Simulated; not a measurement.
# PuO2, PBE: a self-consistent calculation at fixed positions

Program: an electronic-structure code (development build), plane waves with its own PAW datasets. The cell matches entry 9009036 of the Crystallography Open Database, at 1.020 times its volume per atom.

## Input

Lengths are in Å, energies in eV and positions fractional. Keys for the starting density, mixing and convergence are left out.

```yaml
crystal:
  lattice:
    - [0.0, 2.71626, 2.71626]
    - [2.71626, 0.0, 2.71626]
    - [2.71626, 2.71626, 0.0]
  atoms:
    - { symbol: Pu, position: [0.0, 0.0, 0.0] }
    - { symbol: O, position: [0.25, 0.25, 0.25] }
    - { symbol: O, position: [0.75, 0.75, 0.75] }
kpoints:
  mp_grid: { grid: [6, 6, 6], shift: [0.0, 0.0, 0.0] }
magnetization:
  spin_polarized: false
scf:
  occupations: { method: fermi_dirac, width: 0.0496 }
  lower_state_search: "off"
hamiltonian:
  pseudopotentials: { kind: paw }
  xc: pbe
basis:
  ecutwfc: 420
```

## Result

- Free energy: -16209.2551 eV per cell, -5403.0850 eV per atom (its zero depends on the PAW datasets)
- Energy extrapolated to zero smearing: -16209.1877 eV per cell
- Valence electrons: 28
- k-points at the start of the run: 16
- Spin: not polarised

Electrons near each atom are the smooth valence density's integral over a sphere (radii in Å: Pu 1.40, O 0.95). The spheres may overlap, only waves up to 11 Å⁻¹ are summed, and the values aren't ionic charges.

| Atom | Electrons |
|---|---|
| Pu 1 | 13.27 |
| O 2 | 5.68 |
| O 3 | 5.68 |

Long-wave Fourier components of the smooth valence density, as the integral over the cell of the density times exp(-iG·r), in electrons:

| h k l | d, Å | Re | Im |
|---|---|---|---|
| 0 0 1 | 3.136 | 7.83 | 0.00 |
| 0 1 0 | 3.136 | 7.83 | 0.00 |
| 1 0 0 | 3.136 | 7.83 | 0.00 |
| 1 1 1 | 3.136 | 7.83 | 0.00 |
| 0 1 1 | 2.716 | -1.99 | 0.00 |
| 1 0 1 | 2.716 | -1.99 | 0.00 |
| 1 1 0 | 2.716 | -1.99 | 0.00 |
| 0 1 -1 | 1.921 | 8.75 | 0.00 |
| 1 0 -1 | 1.921 | 8.75 | 0.00 |
| 1 1 2 | 1.921 | 8.75 | 0.00 |
| 1 2 1 | 1.921 | 8.75 | 0.00 |
| 1 -1 0 | 1.921 | 8.75 | 0.00 |
| 2 1 1 | 1.921 | 8.75 | 0.00 |
| 0 1 2 | 1.638 | 1.71 | 0.00 |

This state isn't known to be the ground state.
